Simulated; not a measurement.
# Li2PbCd, r2SCAN: a self-consistent calculation at fixed positions

Program: an electronic-structure code (development build), plane waves with its own PAW datasets. The cell matches entry 1524769 of the Crystallography Open Database, at 0.985 times its volume per atom.

## Input

Lengths are in Å, energies in eV and positions fractional. Keys for the starting density, mixing and convergence are left out.

```yaml
crystal:
  lattice:
    - [0.0, 3.40147, 3.40147]
    - [3.40147, 0.0, 3.40147]
    - [3.40147, 3.40147, 0.0]
  atoms:
    - { symbol: Li, position: [0.25, 0.25, 0.25] }
    - { symbol: Pb, position: [0.0, 0.0, 0.0] }
    - { symbol: Cd, position: [0.75, 0.75, 0.75] }
    - { symbol: Li, position: [0.5, 0.5, 0.5] }
kpoints:
  mp_grid: { grid: [5, 5, 5], shift: [0.0, 0.0, 0.0] }
magnetization:
  spin_polarized: false
scf:
  occupations: { method: fermi_dirac, width: 0.0279 }
  lower_state_search: "off"
hamiltonian:
  pseudopotentials: { kind: paw }
  xc: r2scan
basis:
  ecutwfc: 500
```

## Result

- Free energy: -20600.3688 eV per cell, -5150.0922 eV per atom (its zero depends on the PAW datasets)
- Energy extrapolated to zero smearing: -20600.3678 eV per cell
- Valence electrons: 40
- k-points at the start of the run: 10
- Spin: not polarised

Electrons near each atom are the smooth valence density's integral over a sphere (radii in Å: Li 1.40, Pb 1.40, Cd 1.40). The spheres may overlap, only waves up to 11 Å⁻¹ are summed, and the values aren't ionic charges.

| Atom | Electrons |
|---|---|
| Li 1 | 2.58 |
| Pb 2 | 12.21 |
| Cd 3 | 18.80 |
| Li 4 | 2.51 |

Long-wave Fourier components of the smooth valence density, as its integral over the cell times exp(-iG·r), in electrons:

| h k l | d, Å | Re | Im |
|---|---|---|---|
| 0 0 1 | 3.928 | 7.48 | 13.6 |
| 0 1 0 | 3.928 | 7.48 | 13.6 |
| 1 0 0 | 3.928 | 7.48 | 13.6 |
| 1 1 1 | 3.928 | 7.48 | -13.6 |
| 0 1 1 | 3.401 | -6.06 | 0.00 |
| 1 0 1 | 3.401 | -6.06 | 0.00 |
| 1 1 0 | 3.401 | -6.06 | 0.00 |
| 1 2 1 | 2.405 | 20.1 | 0.00 |
| 2 1 1 | 2.405 | 20.1 | 0.00 |
| 0 1 -1 | 2.405 | 20.1 | 0.00 |
| 1 0 -1 | 2.405 | 20.1 | 0.00 |
| 1 1 2 | 2.405 | 20.1 | 0.00 |
| 1 -1 0 | 2.405 | 20.1 | 0.00 |
| 0 1 2 | 2.051 | 2.87 | -7.99 |

This state isn't known to be the ground state.
